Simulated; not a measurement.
# Ni2Sb2, LDA: a self-consistent calculation at fixed positions

Program: an electronic-structure code (development build), plane waves with its own PAW datasets. The cell is strained, with displaced atoms. It was generated, and needn't be a real material.

## Input

Lengths are in Å, energies in eV and positions fractional. Keys for the starting density, mixing and convergence are left out.

```yaml
crystal:
  lattice:
    - [3.985959, 0.002128, -0.002678]
    - [-1.991137, 3.448322, -0.002647]
    - [-0.003494, -0.006005, 5.204807]
  atoms:
    - { symbol: Ni, position: [0.987394, 0.980341, 0.006412], spin: 2, spin_axis: [0.70644, -0.3915, 0.58963] }
    - { symbol: Ni, position: [0.015303, 0.001077, 0.508839], spin: 2, spin_axis: [0.24158, -0.38304, -0.89158] }
    - { symbol: Sb, position: [0.325674, 0.647723, 0.255159] }
    - { symbol: Sb, position: [0.671413, 0.334668, 0.743133] }
kpoints:
  mp_grid: { grid: [5, 5, 4], shift: [0.0, 0.5, 0.0] }
magnetization:
  noncollinear: true
  spin_orbit: false
scf:
  occupations: { method: fermi_dirac }
hamiltonian:
  pseudopotentials: { kind: paw }
  xc: lda
basis:
  ecutwfc: 420
```

## Result

- Free energy: -24219.4942 eV per cell, -6054.8736 eV per atom (its zero depends on the PAW datasets)
- Energy extrapolated to zero smearing: -24219.4539 eV per cell
- Valence electrons: 66
- k-points at the start of the run: 51
- Spin: spinor wavefunctions, with every site's spin moment under 0.01 μB

Electrons near each atom are the smooth valence density's integral over a sphere (radii in Å: Ni 1.38, Sb 1.40). The spheres may overlap, only waves up to 11 Å⁻¹ are summed, and the values aren't ionic charges.

| Atom | Electrons |
|---|---|
| Ni 1 | 17.77 |
| Ni 2 | 17.85 |
| Sb 3 | 13.22 |
| Sb 4 | 13.23 |

Long-wave Fourier components of the smooth valence density, as its integral over the cell times exp(-iG·r), in electrons:

| h k l | d, Å | Re | Im |
|---|---|---|---|
| 0 0 1 | 5.205 | -0.91 | 0.24 |
| 1 0 0 | 3.453 | 19.7 | -0.33 |
| 1 -1 0 | 3.450 | 19.5 | -1.50 |
| 0 1 0 | 3.449 | 18.0 | 1.09 |
| 1 0 -1 | 2.880 | 15.3 | 2.21 |
| 0 1 -1 | 2.878 | -14.0 | 0.85 |
| 1 -1 -1 | 2.876 | -14.6 | 1.16 |
| 1 -1 1 | 2.875 | 15.4 | 0.18 |
| 1 0 1 | 2.874 | -14.6 | 2.34 |
| 0 1 1 | 2.872 | 14.5 | 2.84 |
| 0 0 2 | 2.602 | 9.58 | -2.60 |
| 1 0 -2 | 2.081 | 26.3 | 1.86 |
| 0 1 -2 | 2.080 | 28.8 | 3.66 |
| 1 -1 -2 | 2.078 | 28.2 | 0.25 |

This state isn't known to be the ground state.
